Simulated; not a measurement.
# YO6Ba2Nb, PBE: a self-consistent calculation at fixed positions

Program: an electronic-structure code (development build), plane waves with its own PAW datasets. The cell is strained, with displaced atoms. It was generated, and needn't be a real material.

## Input

Lengths are in Å, energies in eV and positions fractional. Keys for the starting density, mixing and convergence are left out.

```yaml
crystal:
  lattice:
    - [0.045978, 4.229733, 4.281756]
    - [4.377484, 0.015704, 4.312031]
    - [4.316155, 4.198678, 0.077033]
  atoms:
    - { symbol: "Y", position: [0.018181, 0.982814, 0.998766] }
    - { symbol: O, position: [0.729233, 0.28254, 0.27198] }
    - { symbol: O, position: [0.263051, 0.722803, 0.275142] }
    - { symbol: O, position: [0.2588, 0.756626, 0.708051] }
    - { symbol: O, position: [0.701692, 0.286938, 0.735711] }
    - { symbol: O, position: [0.289221, 0.264345, 0.702031] }
    - { symbol: O, position: [0.705008, 0.770236, 0.23959] }
    - { symbol: Ba, position: [0.243087, 0.24886, 0.24902] }
    - { symbol: Ba, position: [0.707014, 0.760212, 0.730929] }
    - { symbol: Nb, position: [0.487999, 0.522487, 0.513478] }
kpoints:
  mp_grid: { grid: [4, 4, 4], shift: [0.0, 0.5, 0.5] }
magnetization:
  spin_polarized: false
scf:
  occupations: { method: fermi_dirac, width: 0.1274 }
  lower_state_search: "off"
hamiltonian:
  pseudopotentials: { kind: paw }
  xc: pbe
basis:
  ecutwfc: 420
```

## Result

- Free energy: -23719.3696 eV per cell, -2371.9370 eV per atom (its zero depends on the PAW datasets)
- Energy extrapolated to zero smearing: -23719.3695 eV per cell
- Valence electrons: 80
- k-points at the start of the run: 32
- Spin: not polarised

Electrons near each atom are the smooth valence density's integral over a sphere (radii in Å: Y 1.40, O 0.95, Ba 1.40, Nb 1.40). The spheres may overlap, only waves up to 11 Å⁻¹ are summed, and the values aren't ionic charges.

| Atom | Electrons |
|---|---|
| Y 1 | 9.01 |
| O 2 | 5.64 |
| O 3 | 5.74 |
| O 4 | 5.80 |
| O 5 | 5.77 |
| O 6 | 5.70 |
| O 7 | 5.71 |
| Ba 8 | 7.35 |
| Ba 9 | 7.37 |
| Nb 10 | 12.53 |

Long-wave Fourier components of the smooth valence density, as the integral over the cell of the density times exp(-iG·r), in electrons:

| h k l | d, Å | Re | Im |
|---|---|---|---|
| 1 1 1 | 4.974 | -4.76 | 1.50 |
| 0 1 0 | 4.949 | -4.18 | 2.27 |
| 1 0 0 | 4.905 | -9.27 | -2.10 |
| 0 0 1 | 4.856 | -7.28 | 0.38 |
| 0 1 1 | 4.323 | 15.6 | -0.84 |
| 1 1 0 | 4.257 | 16.0 | -1.19 |
| 1 0 1 | 4.206 | 16.1 | -0.83 |
| 1 2 1 | 3.072 | 10.1 | 1.39 |
| 1 -1 0 | 3.020 | 9.90 | -0.01 |
| 1 1 2 | 3.009 | 9.76 | 2.24 |
| 2 1 1 | 3.009 | 10.2 | -1.02 |
| 1 0 -1 | 2.996 | 10.5 | 4.02 |
| 0 1 -1 | 2.976 | 10.1 | 0.45 |
| 0 2 1 | 2.615 | 0.93 | 2.73 |

This state isn't known to be the ground state.
